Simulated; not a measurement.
# Cs3AlF6, PBE: a self-consistent calculation at fixed positions

Program: an electronic-structure code (development build), plane waves with its own PAW datasets. The cell matches entry 7713192 of the Crystallography Open Database, at 0.990 times its volume per atom.

## Input

Lengths are in Å, energies in eV and positions fractional. Keys for the starting density, mixing and convergence are left out.

```yaml
crystal:
  lattice:
    - [0.0, 4.656531, 4.656531]
    - [4.656531, 0.0, 4.656531]
    - [4.656531, 4.656531, 0.0]
  atoms:
    - { symbol: Cs, position: [0.25, 0.25, 0.25] }
    - { symbol: Cs, position: [0.75, 0.75, 0.75] }
    - { symbol: Cs, position: [0.0, 0.0, 0.0] }
    - { symbol: Al, position: [0.5, 0.5, 0.5] }
    - { symbol: F, position: [0.3076, 0.6924, 0.3076] }
    - { symbol: F, position: [0.3076, 0.6924, 0.6924] }
    - { symbol: F, position: [0.6924, 0.3076, 0.6924] }
    - { symbol: F, position: [0.6924, 0.3076, 0.3076] }
    - { symbol: F, position: [0.3076, 0.3076, 0.6924] }
    - { symbol: F, position: [0.6924, 0.6924, 0.3076] }
kpoints:
  mp_grid: { grid: [4, 4, 4], shift: [0.0, 0.0, 0.0] }
magnetization:
  spin_polarized: false
scf:
  occupations: { method: fermi_dirac }
  lower_state_search: "off"
hamiltonian:
  pseudopotentials: { kind: paw }
  xc: pbe
basis:
  ecutwfc: 420
```

## Result

- Free energy: -22414.4237 eV per cell, -2241.4424 eV per atom (its zero depends on the PAW datasets)
- Energy extrapolated to zero smearing: -22414.4237 eV per cell
- Valence electrons: 72
- k-points at the start of the run: 8
- Spin: not polarised

Electrons near each atom are the smooth valence density's integral over a sphere (radii in Å: Cs 1.40, Al 1.40, F 0.96). The spheres may overlap, only waves up to 11 Å⁻¹ are summed, and the values aren't ionic charges.

| Atom | Electrons |
|---|---|
| Cs 1 | 6.68 |
| Cs 2 | 6.68 |
| Cs 3 | 6.73 |
| Al 4 | 5.03 |
| F 5 | 6.76 |
| F 6 | 6.76 |
| F 7 | 6.76 |
| F 8 | 6.76 |
| F 9 | 6.76 |
| F 10 | 6.76 |

Long-wave Fourier components of the smooth valence density, as its integral over the cell times exp(-iG·r), in electrons:

| h k l | d, Å | Re | Im |
|---|---|---|---|
| 0 0 1 | 5.377 | -9.55 | 0.00 |
| 0 1 0 | 5.377 | -9.55 | 0.00 |
| 1 0 0 | 5.377 | -9.55 | 0.00 |
| 1 1 1 | 5.377 | -9.55 | 0.00 |
| 0 1 1 | 4.657 | 12.1 | 0.00 |
| 1 0 1 | 4.657 | 12.1 | 0.00 |
| 1 1 0 | 4.657 | 12.1 | 0.00 |
| 0 1 -1 | 3.293 | 5.45 | 0.00 |
| 1 0 -1 | 3.293 | 5.45 | 0.00 |
| 1 1 2 | 3.293 | 5.45 | 0.00 |
| 1 2 1 | 3.293 | 5.45 | 0.00 |
| 1 -1 0 | 3.293 | 5.45 | 0.00 |
| 2 1 1 | 3.293 | 5.45 | 0.00 |
| 0 1 2 | 2.808 | 4.23 | 0.00 |

This state isn't known to be the ground state.
